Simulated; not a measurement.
# CdSiS2, BLYP: a self-consistent calculation at fixed positions

Program: an electronic-structure code (development build), plane waves with its own PAW datasets. The cell is a known structure type with other elements put in, at an estimated volume. It was generated, and needn't be a real material.

## Input

Lengths are in Å, energies in eV and positions fractional. Keys for the starting density, mixing and convergence are left out.

```yaml
crystal:
  lattice:
    - [1.742728, 3.01849, 0.0]
    - [-1.742728, 3.01849, 0.0]
    - [0.0, 0.0, 6.511921]
  atoms:
    - { symbol: Cd, position: [0.0, 0.0, 0.0] }
    - { symbol: Si, position: [0.0, 0.0, 0.5] }
    - { symbol: S, position: [0.3333, 0.3334, 0.245] }
    - { symbol: S, position: [0.6667, 0.6666, 0.755] }
kpoints:
  mp_grid: { grid: [6, 6, 3], shift: [0.0, 0.0, 0.0] }
magnetization:
  spin_polarized: false
scf:
  occupations: { method: fermi_dirac, width: 0.0411 }
  lower_state_search: "off"
hamiltonian:
  pseudopotentials: { kind: paw }
  xc: blyp
basis:
  ecutwfc: 420
```

## Result

- Free energy: -10722.0456 eV per cell, -2680.5114 eV per atom (its zero depends on the PAW datasets)
- Energy extrapolated to zero smearing: -10722.0437 eV per cell
- Valence electrons: 36
- k-points at the start of the run: 34
- Spin: not polarised

Electrons near each atom are the smooth valence density's integral over a sphere (radii in Å: Cd 1.40, Si 1.40, S 1.32). The spheres may overlap, only waves up to 11 Å⁻¹ are summed, and the values aren't ionic charges.

| Atom | Electrons |
|---|---|
| Cd 1 | 18.94 |
| Si 2 | 3.02 |
| S 3 | 5.48 |
| S 4 | 5.48 |

Long-wave Fourier components of the smooth valence density, as its integral over the cell times exp(-iG·r), in electrons:

| h k l | d, Å | Re | Im |
|---|---|---|---|
| 0 0 1 | 6.512 | 15.4 | 0.00 |
| 0 0 2 | 3.256 | 9.32 | 0.00 |
| 0 1 0 | 3.018 | 11.9 | 0.00 |
| 1 1 0 | 3.018 | 11.9 | 0.00 |
| 1 0 0 | 3.018 | 11.9 | 0.00 |
| 0 1 1 | 2.739 | 7.87 | 0.00 |
| 0 1 -1 | 2.739 | 15.7 | 0.00 |
| 1 1 1 | 2.739 | 15.7 | 0.00 |
| 1 1 -1 | 2.739 | 7.86 | 0.00 |
| 1 0 1 | 2.739 | 7.86 | 0.00 |
| 1 0 -1 | 2.739 | 15.7 | 0.00 |
| 0 1 2 | 2.214 | 11.8 | 0.00 |
| 0 1 -2 | 2.214 | 12.1 | 0.00 |
| 1 1 2 | 2.214 | 12.1 | 0.00 |

This state isn't known to be the ground state.
